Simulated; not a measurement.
# KAg2PAl4, PBE: a self-consistent calculation at fixed positions

Program: an electronic-structure code (development build), plane waves with its own PAW datasets. The cell is a known structure type with other elements put in, then strained and with its atoms displaced. It was generated, and needn't be a real material.

## Input

Lengths are in Å, energies in eV and positions fractional. Keys for the starting density, mixing and convergence are left out.

```yaml
crystal:
  lattice:
    - [-3.066069, 3.153132, 3.903338]
    - [3.065234, -3.158451, 3.906986]
    - [3.216997, 3.309379, -3.907665]
  atoms:
    - { symbol: K, position: [0.515761, 0.513036, 0.014882] }
    - { symbol: Ag, position: [0.747717, 0.251605, 0.480814] }
    - { symbol: Ag, position: [0.263121, 0.793841, 0.510315] }
    - { symbol: P, position: [0.021042, 0.012331, 0.032069] }
    - { symbol: Al, position: [0.311063, 0.346264, 0.393516] }
    - { symbol: Al, position: [0.680287, 0.044725, 0.992071] }
    - { symbol: Al, position: [0.953533, 0.910078, 0.613937] }
    - { symbol: Al, position: [0.040033, 0.692841, 0.996864] }
kpoints:
  mp_grid: { grid: [4, 4, 4], shift: [0.0, 0.0, 0.0] }
magnetization:
  spin_polarized: false
scf:
  occupations: { method: tetrahedron }
  lower_state_search: "off"
hamiltonian:
  pseudopotentials: { kind: paw }
  xc: pbe
basis:
  ecutwfc: 420
```

## Result

- Free energy: -19616.3613 eV per cell, -2452.0452 eV per atom (its zero depends on the PAW datasets)
- Valence electrons: 64
- k-points at the start of the run: 36
- Spin: not polarised

Electrons near each atom are the smooth valence density's integral over a sphere (radii in Å: K 1.40, Ag 1.40, P 1.39, Al 1.40). The spheres may overlap, only waves up to 11 Å⁻¹ are summed, and the values aren't ionic charges.

| Atom | Electrons |
|---|---|
| K 1 | 7.98 |
| Ag 2 | 18.18 |
| Ag 3 | 18.37 |
| P 4 | 5.73 |
| Al 5 | 2.50 |
| Al 6 | 2.61 |
| Al 7 | 2.42 |
| Al 8 | 2.77 |

Long-wave Fourier components of the smooth valence density, as its integral over the cell times exp(-iG·r), in electrons:

| h k l | d, Å | Re | Im |
|---|---|---|---|
| 0 1 -1 | 4.980 | -2.60 | 0.52 |
| 1 0 0 | 4.973 | -3.10 | 0.32 |
| 1 0 -1 | 4.893 | -3.35 | 0.86 |
| 0 1 0 | 4.892 | 2.27 | 0.29 |
| 0 0 1 | 4.611 | -20.8 | -2.02 |
| 1 -1 0 | 4.398 | -20.1 | -3.83 |
| 1 1 -1 | 3.905 | -20.2 | 5.44 |
| 1 -1 1 | 3.228 | 32.1 | 2.42 |
| 1 -1 -1 | 3.139 | 31.0 | 2.78 |
| 1 1 -2 | 2.982 | 31.3 | -3.64 |
| 1 1 0 | 2.978 | 31.0 | -3.86 |
| 0 2 -1 | 2.921 | 29.9 | -9.03 |
| 2 0 -1 | 2.919 | 31.3 | -4.26 |
| 0 1 -2 | 2.743 | -4.52 | 0.81 |

This state isn't known to be the ground state.
